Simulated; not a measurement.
# O6F2Be4B2, r2SCAN: a self-consistent calculation at fixed positions

Program: an electronic-structure code (development build), plane waves with its own PAW datasets. The cell is a slab in vacuum. It was generated, and needn't be a real material.

## Input

Lengths are in Å, energies in eV and positions fractional. Keys for the starting density, mixing and convergence are left out.

```yaml
crystal:
  lattice:
    - [4.606684, 0.0, 0.0]
    - [0.003659, -8.976459, 0.0]
    - [0.0, 0.0, 19.71699595]
  atoms:
    - { symbol: O, position: [0.339934, 0.180729, 0.51068083] }
    - { symbol: O, position: [0.015739, 0.738671, 0.43110016] }
    - { symbol: F, position: [0.673126, 0.951179, 0.47120507] }
    - { symbol: F, position: [0.172842, 0.464393, 0.46833412] }
    - { symbol: Be, position: [0.680421, 0.11296, 0.49155354] }
    - { symbol: Be, position: [0.150317, 0.295873, 0.44797451] }
    - { symbol: Be, position: [0.671491, 0.783857, 0.44668054] }
    - { symbol: Be, position: [0.172859, 0.619889, 0.49386961] }
    - { symbol: B, position: [0.196203, 0.130422, 0.56889985] }
    - { symbol: B, position: [0.662988, 0.642665, 0.56851804] }
    - { symbol: O, position: [0.949367, 0.651153, 0.56465322] }
    - { symbol: O, position: [0.518929, 0.672901, 0.50134225] }
    - { symbol: O, position: [0.857121, 0.132905, 0.56514941] }
    - { symbol: O, position: [0.832968, 0.226142, 0.43769777] }
kpoints:
  mp_grid: { grid: [4, 2, 1], shift: [0.0, 0.5, 0.0] }
magnetization:
  spin_polarized: false
scf:
  occupations: { method: fermi_dirac, width: 0.124 }
  lower_state_search: "off"
hamiltonian:
  pseudopotentials: { kind: paw }
  xc: r2scan
efield:
  axis: 3
  dipole_correction: true
basis:
  ecutwfc: 500
```

## Result

- Free energy: -5720.5420 eV per cell, -408.6101 eV per atom (its zero depends on the PAW datasets)
- Energy extrapolated to zero smearing: -5720.4336 eV per cell
- Valence electrons: 64
- k-points at the start of the run: 4
- Spin: not polarised

Electrons near each atom are the smooth valence density's integral over a sphere (radii in Å: O 0.95, F 0.96, Be 1.31, B 1.15). The spheres may overlap, only waves up to 11 Å⁻¹ are summed, and the values aren't ionic charges.

| Atom | Electrons |
|---|---|
| O 1 | 5.85 |
| O 2 | 5.60 |
| F 3 | 6.85 |
| F 4 | 6.86 |
| Be 5 | 4.57 |
| Be 6 | 3.28 |
| Be 7 | 3.56 |
| Be 8 | 4.22 |
| B 9 | 3.34 |
| B 10 | 3.86 |
| O 11 | 5.83 |
| O 12 | 5.86 |
| O 13 | 5.65 |
| O 14 | 5.70 |

Long-wave Fourier components of the smooth valence density, as the integral over the cell of the density times exp(-iG·r), in electrons:

| h k l | d, Å | Re | Im |
|---|---|---|---|
| 0 0 1 | 19.717 | -60.3 | -1.28 |
| 0 0 2 | 9.858 | 50.1 | 2.71 |
| 0 1 0 | 8.976 | 0.73 | 1.10 |
| 0 1 1 | 8.170 | -0.20 | -0.52 |
| 0 1 -1 | 8.170 | -1.11 | -1.37 |
| 0 1 2 | 6.637 | -0.36 | -0.21 |
| 0 1 -2 | 6.637 | 1.22 | 1.33 |
| 0 0 3 | 6.572 | -35.9 | -4.31 |
| 0 1 3 | 5.303 | 0.79 | 0.92 |
| 0 1 -3 | 5.303 | -1.06 | -1.06 |
| 0 0 4 | 4.929 | 20.7 | 5.93 |
| 1 0 0 | 4.607 | 8.82 | 6.60 |
| 0 2 0 | 4.488 | -10.3 | -19.5 |
| 1 0 1 | 4.486 | -7.72 | -6.22 |

This state isn't known to be the ground state.
